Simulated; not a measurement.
# Rb2F8Au2, PBE: a self-consistent calculation at fixed positions

Program: an electronic-structure code (development build), plane waves with its own PAW datasets. The cell is disordered. It was generated, and needn't be a real material.

## Input

Lengths are in Å, energies in eV and positions fractional. Keys for the starting density, mixing and convergence are left out.

```yaml
crystal:
  lattice:
    - [7.365413, -0.230374, 0.578317]
    - [-0.773517, 5.202133, -0.181139]
    - [-0.681929, -0.19075, 6.268979]
  atoms:
    - { symbol: Rb, position: [0.31839, 0.435454, 0.388267] }
    - { symbol: Rb, position: [0.661994, 0.004292, 0.079326] }
    - { symbol: F, position: [0.693219, 0.644303, 0.693768] }
    - { symbol: F, position: [0.876548, 0.340707, 0.438779] }
    - { symbol: F, position: [0.498885, 0.988197, 0.515032] }
    - { symbol: F, position: [0.121703, 0.225278, 0.970895] }
    - { symbol: F, position: [0.182248, 0.890285, 0.20217] }
    - { symbol: F, position: [0.006896, 0.235185, 0.672994] }
    - { symbol: F, position: [0.227746, 0.066519, 0.740519] }
    - { symbol: F, position: [0.514372, 0.387633, 0.809133] }
    - { symbol: Au, position: [0.956352, 0.812919, 0.478907] }
    - { symbol: Au, position: [0.981607, 0.605176, 0.913379] }
kpoints:
  mp_grid: { grid: [3, 4, 3], shift: [0.0, 0.0, 0.5] }
magnetization:
  spin_polarized: false
scf:
  occupations: { method: fermi_dirac }
  lower_state_search: "off"
hamiltonian:
  pseudopotentials: { kind: paw }
  xc: pbe
basis:
  ecutwfc: 420
```

## Result

- Free energy: -39286.7332 eV per cell, -3273.8944 eV per atom (its zero depends on the PAW datasets)
- Energy extrapolated to zero smearing: -39286.5253 eV per cell
- Valence electrons: 112
- k-points at the start of the run: 19
- Spin: not polarised

Electrons near each atom are the smooth valence density's integral over a sphere (radii in Å: Rb 1.40, F 0.96, Au 1.40). The spheres may overlap, only waves up to 11 Å⁻¹ are summed, and the values aren't ionic charges.

| Atom | Electrons |
|---|---|
| Rb 1 | 7.44 |
| Rb 2 | 7.43 |
| F 3 | 6.48 |
| F 4 | 6.51 |
| F 5 | 6.50 |
| F 6 | 6.49 |
| F 7 | 6.54 |
| F 8 | 6.49 |
| F 9 | 6.44 |
| F 10 | 6.46 |
| Au 11 | 17.38 |
| Au 12 | 17.41 |

Long-wave Fourier components of the smooth valence density, as its integral over the cell times exp(-iG·r), in electrons:

| h k l | d, Å | Re | Im |
|---|---|---|---|
| 1 0 0 | 7.266 | 30.7 | -0.08 |
| 0 0 1 | 6.297 | -9.25 | 16.3 |
| 0 1 0 | 5.169 | 0.81 | 6.09 |
| 1 0 -1 | 4.851 | 4.90 | -8.64 |
| 1 0 1 | 4.671 | -3.65 | -1.66 |
| 1 -1 0 | 4.628 | 5.10 | -19.3 |
| 0 1 -1 | 4.106 | -13.5 | 5.76 |
| 0 1 1 | 3.893 | -2.40 | -14.6 |
| 1 1 0 | 3.891 | -15.3 | 3.92 |
| 1 -1 1 | 3.773 | 0.17 | 10.1 |
| 1 -1 -1 | 3.687 | -15.1 | -9.28 |
| 2 0 0 | 3.633 | 22.8 | -1.94 |
| 1 1 -1 | 3.405 | -19.0 | 10.3 |
| 2 -1 0 | 3.264 | -4.56 | -18.7 |

This state isn't known to be the ground state.
